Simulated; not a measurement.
# TlCl, PBE: a self-consistent calculation at fixed positions

Program: an electronic-structure code (development build), plane waves with its own PAW datasets. The cell is a known structure type with other elements put in, at an estimated volume. It was generated, and needn't be a real material.

## Input

Lengths are in Å, energies in eV and positions fractional. Keys for the starting density, mixing and convergence are left out.

```yaml
crystal:
  lattice:
    - [0.0, 3.251026, 3.251026]
    - [3.251026, 0.0, 3.251026]
    - [3.251026, 3.251026, 0.0]
  atoms:
    - { symbol: Tl, position: [0.0, 0.0, 0.0] }
    - { symbol: Cl, position: [0.5, 0.5, 0.5] }
kpoints:
  mp_grid: { grid: [5, 5, 5], shift: [0.0, 0.0, 0.0] }
magnetization:
  spin_polarized: false
scf:
  occupations: { method: cold, width: 0.087 }
  lower_state_search: "off"
hamiltonian:
  pseudopotentials: { kind: paw }
  xc: pbe
basis:
  ecutwfc: 420
```

## Result

- Free energy: -12525.7032 eV per cell, -6262.8516 eV per atom (its zero depends on the PAW datasets)
- Energy extrapolated to zero smearing: -12525.7032 eV per cell
- Valence electrons: 20
- k-points at the start of the run: 10
- Spin: not polarised

Electrons near each atom are the smooth valence density's integral over a sphere (radii in Å: Tl 1.40, Cl 1.28). The spheres may overlap, only waves up to 11 Å⁻¹ are summed, and the values aren't ionic charges.

| Atom | Electrons |
|---|---|
| Tl 1 | 11.11 |
| Cl 2 | 6.16 |

Long-wave Fourier components of the smooth valence density, as its integral over the cell times exp(-iG·r), in electrons:

| h k l | d, Å | Re | Im |
|---|---|---|---|
| 0 0 1 | 3.754 | 3.83 | 0.00 |
| 0 1 0 | 3.754 | 3.83 | 0.00 |
| 1 0 0 | 3.754 | 3.83 | 0.00 |
| 1 1 1 | 3.754 | 3.83 | 0.00 |
| 0 1 1 | 3.251 | 11.4 | 0.00 |
| 1 0 1 | 3.251 | 11.4 | 0.00 |
| 1 1 0 | 3.251 | 11.4 | 0.00 |
| 0 1 -1 | 2.299 | 7.00 | 0.00 |
| 1 0 -1 | 2.299 | 7.00 | 0.00 |
| 1 1 2 | 2.299 | 7.00 | 0.00 |
| 1 2 1 | 2.299 | 7.00 | 0.00 |
| 1 -1 0 | 2.299 | 7.00 | 0.00 |
| 2 1 1 | 2.299 | 7.00 | 0.00 |
| 0 1 2 | 1.960 | 2.46 | 0.00 |

This state isn't known to be the ground state.
